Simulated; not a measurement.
# O8Ni2AuP2, PBEsol: a self-consistent calculation at fixed positions

Program: an electronic-structure code (development build), plane waves with its own PAW datasets. The cell is a known structure type with other elements put in, at an estimated volume. It was generated, and needn't be a real material.

## Input

Lengths are in Å, energies in eV and positions fractional. Keys for the starting density, mixing and convergence are left out.

```yaml
crystal:
  lattice:
    - [2.32702623, 4.03052517, 0.0]
    - [-2.32702623, 4.03052517, 0.0]
    - [0.0, -2.68701678, 7.52179232]
  atoms:
    - { symbol: O, position: [0.56087, 0.24037, 0.65541] }
    - { symbol: O, position: [0.85417, 0.56087, 0.65541] }
    - { symbol: O, position: [0.24037, 0.85417, 0.65541] }
    - { symbol: O, position: [0.43913, 0.75963, 0.34459] }
    - { symbol: O, position: [0.14583, 0.43913, 0.34459] }
    - { symbol: O, position: [0.75963, 0.14583, 0.34459] }
    - { symbol: Ni, position: [0.16894, 0.16894, 0.50682] }
    - { symbol: Ni, position: [0.83106, 0.83106, 0.49318] }
    - { symbol: Au, position: [0.0, 0.0, 0.0] }
    - { symbol: P, position: [0.57333, 0.57343, 0.72009] }
    - { symbol: P, position: [0.42667, 0.42657, 0.27991] }
    - { symbol: O, position: [0.63793, 0.63803, 0.91389] }
    - { symbol: O, position: [0.36207, 0.36197, 0.08611] }
kpoints:
  mp_grid: { grid: [5, 5, 3], shift: [0.0, 0.0, 0.5] }
magnetization:
  spin_polarized: false
scf:
  occupations: { method: fermi_dirac }
  lower_state_search: "off"
hamiltonian:
  pseudopotentials: { kind: paw }
  xc: pbesol
basis:
  ecutwfc: 420
```

## Result

- Free energy: -30578.4776 eV per cell, -2352.1906 eV per atom (its zero depends on the PAW datasets)
- Energy extrapolated to zero smearing: -30578.3235 eV per cell
- Valence electrons: 113
- k-points at the start of the run: 38
- Spin: not polarised

Electrons near each atom are the smooth valence density's integral over a sphere (radii in Å: O 0.95, Ni 1.38, Au 1.40, P 1.39). The spheres may overlap, only waves up to 11 Å⁻¹ are summed, and the values aren't ionic charges.

| Atom | Electrons |
|---|---|
| O 1 | 5.93 |
| O 2 | 5.93 |
| O 3 | 5.93 |
| O 4 | 5.93 |
| O 5 | 5.93 |
| O 6 | 5.93 |
| Ni 7 | 18.15 |
| Ni 8 | 18.15 |
| Au 9 | 17.40 |
| P 10 | 10.71 |
| P 11 | 10.71 |
| O 12 | 5.85 |
| O 13 | 5.85 |

Long-wave Fourier components of the smooth valence density, as its integral over the cell times exp(-iG·r), in electrons:

| h k l | d, Å | Re | Im |
|---|---|---|---|
| 0 0 1 | 7.522 | -27.3 | 0.00 |
| 0 1 0 | 3.968 | 15.1 | 0.00 |
| 1 0 0 | 3.968 | 15.1 | 0.00 |
| 1 1 -1 | 3.968 | 15.1 | 0.00 |
| 0 1 -1 | 3.796 | 2.36 | 0.00 |
| 1 0 -1 | 3.796 | 2.36 | 0.00 |
| 1 1 0 | 3.796 | 2.36 | 0.00 |
| 0 0 2 | 3.761 | 32.3 | 0.00 |
| 0 1 1 | 3.280 | -9.86 | 0.00 |
| 1 0 1 | 3.280 | -9.86 | 0.00 |
| 1 1 -2 | 3.280 | -9.86 | 0.00 |
| 0 1 -2 | 3.006 | 31.7 | 0.00 |
| 1 0 -2 | 3.006 | 31.7 | 0.00 |
| 1 1 1 | 3.006 | 31.7 | 0.00 |

This state isn't known to be the ground state.
